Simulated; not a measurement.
# BiRbF6Cl, r2SCAN: a self-consistent calculation at fixed positions

Program: an electronic-structure code (development build), plane waves with its own PAW datasets. The cell is a crystal's, with a point defect. It was generated, and needn't be a real material.

## Input

Lengths are in Å, energies in eV and positions fractional. Keys for the starting density, mixing and convergence are left out.

```yaml
crystal:
  lattice:
    - [3.96209, 2.116829, 2.769042]
    - [-4.073705, 2.3949, 2.697295]
    - [0.185009, -4.505389, 2.727792]
  atoms:
    - { symbol: Bi, position: [0.003363, 0.998934, 0.986898] }
    - { symbol: Rb, position: [0.513894, 0.517379, 0.473564] }
    - { symbol: F, position: [0.715569, 0.788379, 0.079746] }
    - { symbol: F, position: [0.070124, 0.70535, 0.800124] }
    - { symbol: F, position: [0.812458, 0.120524, 0.732307] }
    - { symbol: F, position: [0.296385, 0.221419, 0.918519] }
    - { symbol: F, position: [0.901533, 0.285499, 0.203218] }
    - { symbol: F, position: [0.203059, 0.891604, 0.307081] }
    - { symbol: Cl, position: [0.560198, 0.063657, 0.942666] }
kpoints:
  mp_grid: { grid: [4, 4, 4], shift: [0.5, 0.0, 0.5] }
magnetization:
  spin_polarized: false
scf:
  occupations: { method: fermi_dirac, width: 0.0487 }
  lower_state_search: "off"
hamiltonian:
  pseudopotentials: { kind: paw }
  xc: r2scan
total_charge: 2
basis:
  ecutwfc: 500
```

## Result

- Free energy: -21630.3422 eV per cell, -2403.3714 eV per atom (its zero depends on the PAW datasets)
- Energy extrapolated to zero smearing: -21630.3156 eV per cell
- Valence electrons: 71
- k-points at the start of the run: 32
- Spin: not polarised

Electrons near each atom are the smooth valence density's integral over a sphere (radii in Å: Bi 1.40, Rb 1.40, F 0.96, Cl 1.28). The spheres may overlap, only waves up to 11 Å⁻¹ are summed, and the values aren't ionic charges.

| Atom | Electrons |
|---|---|
| Bi 1 | 13.90 |
| Rb 2 | 7.39 |
| F 3 | 6.72 |
| F 4 | 6.75 |
| F 5 | 6.78 |
| F 6 | 6.78 |
| F 7 | 6.71 |
| F 8 | 6.59 |
| Cl 9 | 6.52 |

Long-wave Fourier components of the smooth valence density, as its integral over the cell times exp(-iG·r), in electrons:

| h k l | d, Å | Re | Im |
|---|---|---|---|
| 0 1 0 | 5.335 | 18.7 | -1.57 |
| 1 0 0 | 5.224 | 12.1 | 3.08 |
| 0 0 1 | 5.203 | 21.6 | 1.78 |
| 0 1 -1 | 4.047 | 15.5 | -5.44 |
| 1 -1 0 | 4.010 | 8.48 | -0.83 |
| 1 0 -1 | 3.812 | 10.6 | 1.55 |
| 1 0 1 | 3.573 | 10.2 | 3.65 |
| 1 1 0 | 3.506 | 12.8 | 1.80 |
| 0 1 1 | 3.469 | 18.6 | -0.43 |
| 1 -1 1 | 3.282 | 7.66 | -0.14 |
| 1 1 -1 | 3.123 | 7.10 | 6.18 |
| 1 -1 -1 | 3.080 | 7.46 | 1.39 |
| 1 1 1 | 2.731 | -23.4 | 2.72 |
| 0 2 0 | 2.667 | -4.54 | -2.57 |

This state isn't known to be the ground state.
